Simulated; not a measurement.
# S2Au2Si2, a composed functional: a self-consistent calculation at fixed positions

Program: an electronic-structure code (development build), plane waves with its own PAW datasets. The cell is a known structure type with other elements put in, at an estimated volume. It was generated, and needn't be a real material.

## Input

Lengths are in Å, energies in eV and positions fractional. Keys for the starting density, mixing and convergence are left out.

```yaml
crystal:
  lattice:
    - [4.182782, 0.0, 0.0]
    - [-2.091391, 3.622396, 0.0]
    - [0.0, 0.0, 6.755809]
  atoms:
    - { symbol: S, position: [0.0, 0.0, 0.5] }
    - { symbol: Au, position: [0.6667, 0.3333, 0.2158] }
    - { symbol: Au, position: [0.6666, 0.3333, 0.7842] }
    - { symbol: S, position: [0.0, 0.0, 0.0] }
    - { symbol: Si, position: [0.3333, 0.6667, 0.297] }
    - { symbol: Si, position: [0.3334, 0.6667, 0.703] }
kpoints:
  mp_grid: { grid: [5, 5, 3], shift: [0.0, 0.0, 0.0] }
magnetization:
  spin_polarized: false
scf:
  occupations: { method: gaussian, width: 0.028 }
  lower_state_search: "off"
hamiltonian:
  pseudopotentials: { kind: paw }
  xc: { exchange: r2scan, correlation: pbesol }
basis:
  ecutwfc: 500
```

## Result

- Free energy: -29451.0923 eV per cell, -4908.5154 eV per atom (its zero depends on the PAW datasets)
- Energy extrapolated to zero smearing: -29451.0901 eV per cell
- Valence electrons: 58
- k-points at the start of the run: 24
- Spin: not polarised

Electrons near each atom are the smooth valence density's integral over a sphere (radii in Å: S 1.32, Au 1.40, Si 1.40). The spheres may overlap, only waves up to 11 Å⁻¹ are summed, and the values aren't ionic charges.

| Atom | Electrons |
|---|---|
| S 1 | 5.24 |
| Au 2 | 18.00 |
| Au 3 | 18.00 |
| S 4 | 5.22 |
| Si 5 | 3.28 |
| Si 6 | 3.28 |

Long-wave Fourier components of the smooth valence density, as its integral over the cell times exp(-iG·r), in electrons:

| h k l | d, Å | Re | Im |
|---|---|---|---|
| 0 0 1 | 6.756 | 5.47 | 0.00 |
| 0 1 0 | 3.622 | -8.21 | -20.7 |
| 1 0 0 | 3.622 | -8.22 | 20.7 |
| 1 -1 0 | 3.622 | -8.22 | -20.7 |
| 0 0 2 | 3.378 | -19.4 | 0.00 |
| 0 1 1 | 3.192 | -2.25 | -5.14 |
| 0 1 -1 | 3.192 | -2.25 | -5.14 |
| 1 0 1 | 3.192 | -2.25 | 5.13 |
| 1 0 -1 | 3.192 | -2.25 | 5.15 |
| 1 -1 1 | 3.192 | -2.25 | -5.13 |
| 1 -1 -1 | 3.192 | -2.25 | -5.15 |
| 0 1 2 | 2.470 | 12.5 | 14.5 |
| 0 1 -2 | 2.470 | 12.5 | 14.5 |
| 1 0 2 | 2.470 | 12.5 | -14.5 |

This state isn't known to be the ground state.
